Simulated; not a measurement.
# La2Pd2O2, r2SCAN: a self-consistent calculation at fixed positions

Program: an electronic-structure code (development build), plane waves with its own PAW datasets. The cell is a known structure type with other elements put in, at an estimated volume. It was generated, and needn't be a real material.

## Input

Lengths are in Å, energies in eV and positions fractional. Keys for the starting density, mixing and convergence are left out.

```yaml
crystal:
  lattice:
    - [3.839559, 0.0, 0.0]
    - [0.0, 3.839559, 0.0]
    - [0.0, 0.0, 6.708715]
  atoms:
    - { symbol: La, position: [0.25, 0.25, 0.18955] }
    - { symbol: La, position: [0.75, 0.75, 0.81045] }
    - { symbol: Pd, position: [0.25, 0.25, 0.6367] }
    - { symbol: Pd, position: [0.75, 0.75, 0.3633] }
    - { symbol: O, position: [0.75, 0.25, 0.0] }
    - { symbol: O, position: [0.25, 0.75, 0.0] }
kpoints:
  mp_grid: { grid: [5, 5, 3], shift: [0.5, 0.5, 0.0] }
magnetization:
  spin_polarized: false
scf:
  occupations: { method: fermi_dirac }
  lower_state_search: "off"
hamiltonian:
  pseudopotentials: { kind: paw }
  xc: r2scan
basis:
  ecutwfc: 500
```

## Result

- Free energy: -27643.7882 eV per cell, -4607.2980 eV per atom (its zero depends on the PAW datasets)
- Energy extrapolated to zero smearing: -27643.7407 eV per cell
- Valence electrons: 70
- k-points at the start of the run: 12
- Spin: not polarised

Electrons near each atom are the smooth valence density's integral over a sphere (radii in Å: La 1.40, Pd 1.40, O 0.95). The spheres may overlap, only waves up to 11 Å⁻¹ are summed, and the values aren't ionic charges.

| Atom | Electrons |
|---|---|
| La 1 | 8.49 |
| La 2 | 8.49 |
| Pd 3 | 17.31 |
| Pd 4 | 17.31 |
| O 5 | 5.80 |
| O 6 | 5.80 |

Long-wave Fourier components of the smooth valence density, as its integral over the cell times exp(-iG·r), in electrons:

| h k l | d, Å | Re | Im |
|---|---|---|---|
| 0 0 1 | 6.709 | -3.56 | 0.00 |
| 0 0 2 | 3.354 | -0.85 | 0.00 |
| 0 1 1 | 3.332 | 10.2 | 0.00 |
| 0 1 -1 | 3.332 | -10.2 | 0.00 |
| 1 0 1 | 3.332 | 10.2 | 0.00 |
| 1 0 -1 | 3.332 | -10.2 | 0.00 |
| 1 1 0 | 2.715 | -19.7 | 0.00 |
| 1 -1 0 | 2.715 | 19.7 | 0.00 |
| 0 1 2 | 2.526 | -23.8 | 0.00 |
| 0 1 -2 | 2.526 | 23.8 | 0.00 |
| 1 0 2 | 2.526 | -23.8 | 0.00 |
| 1 0 -2 | 2.526 | 23.8 | 0.00 |
| 1 1 1 | 2.517 | 18.9 | 0.00 |
| 1 1 -1 | 2.517 | 18.9 | 0.00 |

This state isn't known to be the ground state.
